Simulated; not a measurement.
# InAg2Zn, a composed functional: a self-consistent calculation at fixed positions

Program: an electronic-structure code (development build), plane waves with its own PAW datasets. The cell is a known structure type with other elements put in, then strained and with its atoms displaced. It was generated, and needn't be a real material.

## Input

Lengths are in Å, energies in eV and positions fractional. Keys for the starting density, mixing and convergence are left out.

```yaml
crystal:
  lattice:
    - [-0.003323, 3.211293, 3.21392]
    - [3.206887, -0.001503, 3.212101]
    - [3.21067, 3.213257, -0.005287]
  atoms:
    - { symbol: In, position: [0.011703, 0.060119, 0.995266] }
    - { symbol: Ag, position: [0.24114, 0.313734, 0.193892] }
    - { symbol: Ag, position: [0.709592, 0.717321, 0.773258] }
    - { symbol: Zn, position: [0.463467, 0.542002, 0.546501] }
kpoints:
  mp_grid: { grid: [3, 3, 3], shift: [0, 0, 0] }
magnetization:
  spin_polarized: false
scf:
  occupations: { method: fermi_dirac }
hamiltonian:
  pseudopotentials: { kind: paw }
  xc: { preset: r2scan0, exx: 0.397 }
basis:
  ecutwfc: 500
```

## Result

The hybrid ran on the mesh above. Its free energy and density were then corrected to a 5×5×5 mesh, by adding the change that an r2SCAN run showed between the two meshes.

- Free energy: -24139.9247 eV per cell, -6034.9812 eV per atom (its zero depends on the PAW datasets)
- Valence electrons: 63
- k-points at the start of the run: 14
- Spin: not polarised

Electrons near each atom are the smooth valence density's integral over a sphere (radii in Å: In 1.40, Ag 1.40, Zn 1.40). The spheres may overlap, only waves up to 11 Å⁻¹ are summed, and the values aren't ionic charges.

| Atom | Electrons |
|---|---|
| In 1 | 11.72 |
| Ag 2 | 18.33 |
| Ag 3 | 18.37 |
| Zn 4 | 11.33 |

Long-wave Fourier components of the smooth valence density, as its integral over the cell times exp(-iG·r), in electrons:

| h k l | d, Å | Re | Im |
|---|---|---|---|
| 0 0 1 | 3.714 | 7.03 | 3.71 |
| 1 0 0 | 3.711 | -3.08 | -3.23 |
| 0 1 0 | 3.708 | -9.36 | 0.00 |
| 1 1 1 | 3.706 | 3.57 | 0.09 |
| 1 1 0 | 3.216 | -8.41 | -5.22 |
| 1 0 1 | 3.213 | -8.61 | -7.64 |
| 0 1 1 | 3.210 | -11.5 | -7.57 |
| 1 0 -1 | 2.275 | 30.1 | 3.90 |
| 0 1 -1 | 2.274 | 28.6 | -5.34 |
| 2 1 1 | 2.272 | 30.0 | 2.53 |
| 1 1 2 | 2.271 | 29.7 | -1.16 |
| 1 -1 0 | 2.271 | 30.1 | 9.82 |
| 1 2 1 | 2.269 | 27.3 | -6.84 |
| 1 1 -1 | 1.940 | -11.8 | -3.30 |

This state isn't known to be the ground state.
